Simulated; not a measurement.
# TlClO4, RPBE: a self-consistent calculation at fixed positions

Program: an electronic-structure code (development build), plane waves with its own PAW datasets. The cell is a known structure type with other elements put in, at an estimated volume, with no exact symmetry. It was generated, and needn't be a real material.

## Input

Lengths are in Å, energies in eV and positions fractional. Keys for the starting density, mixing and convergence are left out.

```yaml
crystal:
  lattice:
    - [-0.00146712, 3.89994454, 3.89201548]
    - [3.89468963, -0.00796722, 3.89851558]
    - [3.88630466, 3.89805968, 0.00041774]
  atoms:
    - { symbol: Tl, position: [0.478937, 0.525633, 0.504536] }
    - { symbol: Cl, position: [0.995888, 0.989529, 0.009535] }
    - { symbol: O, position: [0.130569, 0.130933, 0.129904] }
    - { symbol: O, position: [0.621585, 0.121954, 0.129299] }
    - { symbol: O, position: [0.125623, 0.133477, 0.619069] }
    - { symbol: O, position: [0.121464, 0.63031, 0.125754] }
kpoints:
  mp_grid: { grid: [4, 4, 4], shift: [0.0, 0.0, 0.5] }
magnetization:
  spin_polarized: false
scf:
  occupations: { method: gaussian, width: 0.0698 }
  lower_state_search: "off"
hamiltonian:
  pseudopotentials: { kind: paw }
  xc: rpbe
basis:
  ecutwfc: 420
```

## Result

- Free energy: -14808.0333 eV per cell, -2468.0056 eV per atom (its zero depends on the PAW datasets)
- Energy extrapolated to zero smearing: -14808.0333 eV per cell
- Valence electrons: 44
- k-points at the start of the run: 32
- Spin: not polarised

Electrons near each atom are the smooth valence density's integral over a sphere (radii in Å: Tl 1.40, Cl 1.28, O 0.95). The spheres may overlap, only waves up to 11 Å⁻¹ are summed, and the values aren't ionic charges.

| Atom | Electrons |
|---|---|
| Tl 1 | 11.08 |
| Cl 2 | 7.35 |
| O 3 | 5.44 |
| O 4 | 5.52 |
| O 5 | 5.46 |
| O 6 | 5.59 |

Long-wave Fourier components of the smooth valence density, as its integral over the cell times exp(-iG·r), in electrons:

| h k l | d, Å | Re | Im |
|---|---|---|---|
| 0 1 0 | 4.508 | 2.68 | -5.79 |
| 1 0 0 | 4.498 | 2.60 | -8.68 |
| 1 1 1 | 4.496 | 2.35 | 8.38 |
| 0 0 1 | 4.495 | 2.25 | -7.77 |
| 1 0 1 | 3.903 | 12.5 | 0.77 |
| 1 1 0 | 3.895 | 12.0 | 0.07 |
| 0 1 1 | 3.891 | 12.6 | -1.61 |
| 0 1 -1 | 2.759 | 8.72 | 0.16 |
| 1 -1 0 | 2.759 | 8.52 | 1.69 |
| 1 2 1 | 2.755 | 8.64 | -0.49 |
| 2 1 1 | 2.755 | 8.79 | 0.98 |
| 1 1 2 | 2.752 | 8.79 | -0.27 |
| 1 0 -1 | 2.750 | 8.68 | 1.30 |
| 1 -1 1 | 2.356 | -8.43 | 3.29 |

This state isn't known to be the ground state.
